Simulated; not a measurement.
# Ru2Hg2, HSE06: a self-consistent calculation at fixed positions

Program: an electronic-structure code (development build), plane waves with its own PAW datasets. The cell is a known structure type with other elements put in, then strained and with its atoms displaced. It was generated, and needn't be a real material.

## Input

Lengths are in Å, energies in eV and positions fractional. Keys for the starting density, mixing and convergence are left out.

```yaml
crystal:
  lattice:
    - [4.397394, 0.000336, -0.018807]
    - [0.000336, 4.453321, 0.016233]
    - [-0.013994, 0.012079, 3.257945]
  atoms:
    - { symbol: Ru, position: [0.982853, 0.526256, 0.509128] }
    - { symbol: Ru, position: [0.498415, 0.0023, 0.501916] }
    - { symbol: Hg, position: [0.012172, 0.0156, 0.998833] }
    - { symbol: Hg, position: [0.504463, 0.507276, 0.973102] }
kpoints:
  mp_grid: { grid: [3, 3, 4], shift: [0, 0, 0] }
magnetization:
  spin_polarized: false
scf:
  occupations: { method: gaussian, width: 0.1675 }
hamiltonian:
  pseudopotentials: { kind: paw }
  xc: hse06
basis:
  ecutwfc: 420
```

## Result

The hybrid ran on the mesh above. Its free energy and density were then corrected to a 4×4×6 mesh, by adding the change that a PBE run showed between the two meshes.

- Free energy: -39390.7661 eV per cell, -9847.6915 eV per atom (its zero depends on the PAW datasets)
- Valence electrons: 72
- k-points at the start of the run: 19
- Spin: not polarised

Electrons near each atom are the smooth valence density's integral over a sphere (radii in Å: Ru 1.40, Hg 1.40). The spheres may overlap, only waves up to 11 Å⁻¹ are summed, and the values aren't ionic charges.

| Atom | Electrons |
|---|---|
| Ru 1 | 15.13 |
| Ru 2 | 15.13 |
| Hg 3 | 18.92 |
| Hg 4 | 18.93 |

Long-wave Fourier components of the smooth valence density, as its integral over the cell times exp(-iG·r), in electrons:

| h k l | d, Å | Re | Im |
|---|---|---|---|
| 0 1 0 | 4.453 | 0.11 | 1.06 |
| 1 0 0 | 4.397 | -0.11 | 0.46 |
| 0 0 1 | 3.258 | 5.73 | 3.07 |
| 1 1 0 | 3.129 | 5.56 | -2.58 |
| 1 -1 0 | 3.129 | 6.14 | -2.45 |
| 0 1 1 | 2.639 | -0.17 | -4.02 |
| 1 0 -1 | 2.628 | 0.29 | 0.03 |
| 0 1 -1 | 2.620 | 0.15 | 0.30 |
| 1 0 1 | 2.607 | 0.10 | -2.74 |
| 1 -1 -1 | 2.269 | 32.1 | 1.26 |
| 1 1 -1 | 2.258 | 31.9 | -3.83 |
| 1 1 1 | 2.256 | 32.1 | -1.57 |
| 1 -1 1 | 2.244 | 31.8 | 3.52 |
| 0 2 0 | 2.227 | 31.1 | -4.99 |

This state isn't known to be the ground state.
